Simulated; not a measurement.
# Rh4C8Ce4, r2SCAN: a self-consistent calculation at fixed positions

Program: an electronic-structure code (development build), plane waves with its own PAW datasets. The cell is strained, with displaced atoms. It was generated, and needn't be a real material.

## Input

Lengths are in Å, energies in eV and positions fractional. Keys for the starting density, mixing and convergence are left out.

```yaml
crystal:
  lattice:
    - [3.833787, -0.006567, 0.011559]
    - [-0.006567, 3.849655, 0.002016]
    - [0.044948, 0.00784, 14.9761]
  atoms:
    - { symbol: Rh, position: [0.16691, 0.1601, 0.585065] }
    - { symbol: Rh, position: [0.856804, 0.15149, 0.348173] }
    - { symbol: Rh, position: [0.832739, 0.851511, 0.094047] }
    - { symbol: Rh, position: [0.149593, 0.843981, 0.842224] }
    - { symbol: C, position: [0.130521, 0.138156, 0.454224] }
    - { symbol: C, position: [0.82795, 0.141597, 0.207387] }
    - { symbol: C, position: [0.870041, 0.839074, 0.961113] }
    - { symbol: C, position: [0.178294, 0.846623, 0.714372] }
    - { symbol: C, position: [0.146867, 0.640386, 0.642422] }
    - { symbol: C, position: [0.329204, 0.148284, 0.393011] }
    - { symbol: C, position: [0.877798, 0.311436, 0.139997] }
    - { symbol: C, position: [0.656283, 0.814667, 0.885289] }
    - { symbol: Ce, position: [0.337778, 0.32788, 0.999412] }
    - { symbol: Ce, position: [0.645833, 0.345212, 0.747525] }
    - { symbol: Ce, position: [0.648613, 0.651994, 0.503469] }
    - { symbol: Ce, position: [0.36596, 0.64623, 0.247925] }
kpoints:
  mp_grid: { grid: [5, 5, 2], shift: [0.0, 0.5, 0.5] }
magnetization:
  spin_polarized: false
scf:
  occupations: { method: fermi_dirac }
  lower_state_search: standard
hamiltonian:
  pseudopotentials: { kind: paw }
  xc: r2scan
basis:
  ecutwfc: 500
```

## Result

- Free energy: -54036.4024 eV per cell, -3377.2752 eV per atom (its zero depends on the PAW datasets)
- Energy extrapolated to zero smearing: -54036.0448 eV per cell
- Valence electrons: 148
- k-points at the start of the run: 25
- Spin: not polarised

Electrons near each atom are the smooth valence density's integral over a sphere (radii in Å: Rh 1.40, C 1.06, Ce 1.40). The spheres may overlap, only waves up to 11 Å⁻¹ are summed, and the values aren't ionic charges.

| Atom | Electrons |
|---|---|
| Rh 1 | 16.86 |
| Rh 2 | 17.04 |
| Rh 3 | 17.03 |
| Rh 4 | 17.08 |
| C 5 | 4.88 |
| C 6 | 4.65 |
| C 7 | 4.27 |
| C 8 | 4.38 |
| C 9 | 4.30 |
| C 10 | 4.74 |
| C 11 | 4.68 |
| C 12 | 4.24 |
| Ce 13 | 9.35 |
| Ce 14 | 9.36 |
| Ce 15 | 9.37 |
| Ce 16 | 9.34 |

Long-wave Fourier components of the smooth valence density, as its integral over the cell times exp(-iG·r), in electrons:

| h k l | d, Å | Re | Im |
|---|---|---|---|
| 0 0 1 | 14.976 | -0.91 | -0.09 |
| 0 0 2 | 7.488 | 1.71 | 0.26 |
| 0 0 3 | 4.992 | -3.05 | -1.61 |
| 0 1 0 | 3.850 | 21.4 | -0.81 |
| 1 0 0 | 3.834 | 20.0 | -0.75 |
| 0 0 4 | 3.744 | -13.6 | -22.5 |
| 0 1 1 | 3.729 | -7.98 | 20.8 |
| 0 1 -1 | 3.728 | 8.90 | 24.6 |
| 1 0 1 | 3.719 | 22.4 | 7.45 |
| 1 0 -1 | 3.709 | -22.4 | 9.08 |
| 0 1 2 | 3.425 | 2.03 | 3.92 |
| 0 1 -2 | 3.422 | 2.93 | -8.35 |
| 1 0 2 | 3.421 | 1.52 | -3.22 |
| 1 0 -2 | 3.404 | -0.39 | 1.67 |

This state isn't known to be the ground state.
